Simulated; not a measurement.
# Cu4La4Se4O4, a composed functional: a self-consistent calculation at fixed positions

Program: an electronic-structure code (development build), plane waves with its own PAW datasets. The cell is a slab in vacuum. It was generated, and needn't be a real material.

## Input

Lengths are in Å, energies in eV and positions fractional. Keys for the starting density, mixing and convergence are left out.

```yaml
crystal:
  lattice:
    - [9.195378, 0.0, 0.0]
    - [-0.076356, 4.088479, 0.0]
    - [0.0, 0.0, 18.289897]
  atoms:
    - { symbol: Cu, position: [0.496558, 0.238471, 0.060492] }
    - { symbol: Cu, position: [0.449632, 0.272881, 0.285911] }
    - { symbol: Cu, position: [0.458828, 0.757196, 0.170219] }
    - { symbol: Cu, position: [0.429047, 0.800597, 0.395764] }
    - { symbol: La, position: [0.105207, 0.281278, 0.172748] }
    - { symbol: La, position: [0.083055, 0.296053, 0.405767] }
    - { symbol: La, position: [0.843978, 0.763497, 0.055126] }
    - { symbol: La, position: [0.816096, 0.795905, 0.284424] }
    - { symbol: Se, position: [0.651612, 0.242926, 0.167849] }
    - { symbol: Se, position: [0.613241, 0.30356, 0.397992] }
    - { symbol: Se, position: [0.329756, 0.762733, 0.061697] }
    - { symbol: Se, position: [0.277299, 0.800052, 0.288873] }
    - { symbol: O, position: [0.998435, 0.268846, 0.062129] }
    - { symbol: O, position: [0.959949, 0.311225, 0.294412] }
    - { symbol: O, position: [0.966036, 0.76676, 0.178158] }
    - { symbol: O, position: [0.934169, 0.788816, 0.399482] }
kpoints:
  mp_grid: { grid: [2, 5, 1], shift: [0.5, 0.0, 0.0] }
magnetization:
  spin_polarized: false
scf:
  occupations: { method: gaussian, width: 0.1417 }
  lower_state_search: "off"
hamiltonian:
  pseudopotentials: { kind: paw }
  xc: { exchange: rpbe, correlation: lyp }
basis:
  ecutwfc: 420
```

## Result

- Free energy: -75737.5820 eV per cell, -4733.5989 eV per atom (its zero depends on the PAW datasets)
- Energy extrapolated to zero smearing: -75737.5688 eV per cell
- Valence electrons: 208
- k-points at the start of the run: 5
- Spin: not polarised

Electrons near each atom are the smooth valence density's integral over a sphere (radii in Å: Cu 1.40, La 1.40, Se 1.40, O 0.95). The spheres may overlap, only waves up to 11 Å⁻¹ are summed, and the values aren't ionic charges.

| Atom | Electrons |
|---|---|
| Cu 1 | 18.36 |
| Cu 2 | 18.35 |
| Cu 3 | 18.42 |
| Cu 4 | 18.30 |
| La 5 | 8.24 |
| La 6 | 8.15 |
| La 7 | 8.10 |
| La 8 | 8.20 |
| Se 9 | 15.08 |
| Se 10 | 14.97 |
| Se 11 | 15.05 |
| Se 12 | 15.12 |
| O 13 | 5.62 |
| O 14 | 5.68 |
| O 15 | 5.69 |
| O 16 | 5.60 |

Long-wave Fourier components of the smooth valence density, as the integral over the cell of the density times exp(-iG·r), in electrons:

| h k l | d, Å | Re | Im |
|---|---|---|---|
| 0 0 1 | 18.290 | 18.8 | -144 |
| 1 0 0 | 9.194 | -53.0 | -13.6 |
| 0 0 2 | 9.145 | -20.3 | -5.52 |
| 1 0 1 | 8.214 | -16.9 | 35.1 |
| 1 0 -1 | 8.214 | 3.26 | -37.6 |
| 1 0 2 | 6.484 | 6.04 | 7.24 |
| 1 0 -2 | 6.484 | -1.04 | 0.33 |
| 0 0 3 | 6.097 | 18.9 | -46.7 |
| 1 0 3 | 5.081 | -2.02 | 5.09 |
| 1 0 -3 | 5.081 | -7.12 | -31.2 |
| 2 0 0 | 4.597 | 50.1 | 29.8 |
| 0 0 4 | 4.572 | -25.3 | -14.5 |
| 2 0 1 | 4.458 | 23.1 | -23.1 |
| 2 0 -1 | 4.458 | -16.4 | 41.3 |

This state isn't known to be the ground state.
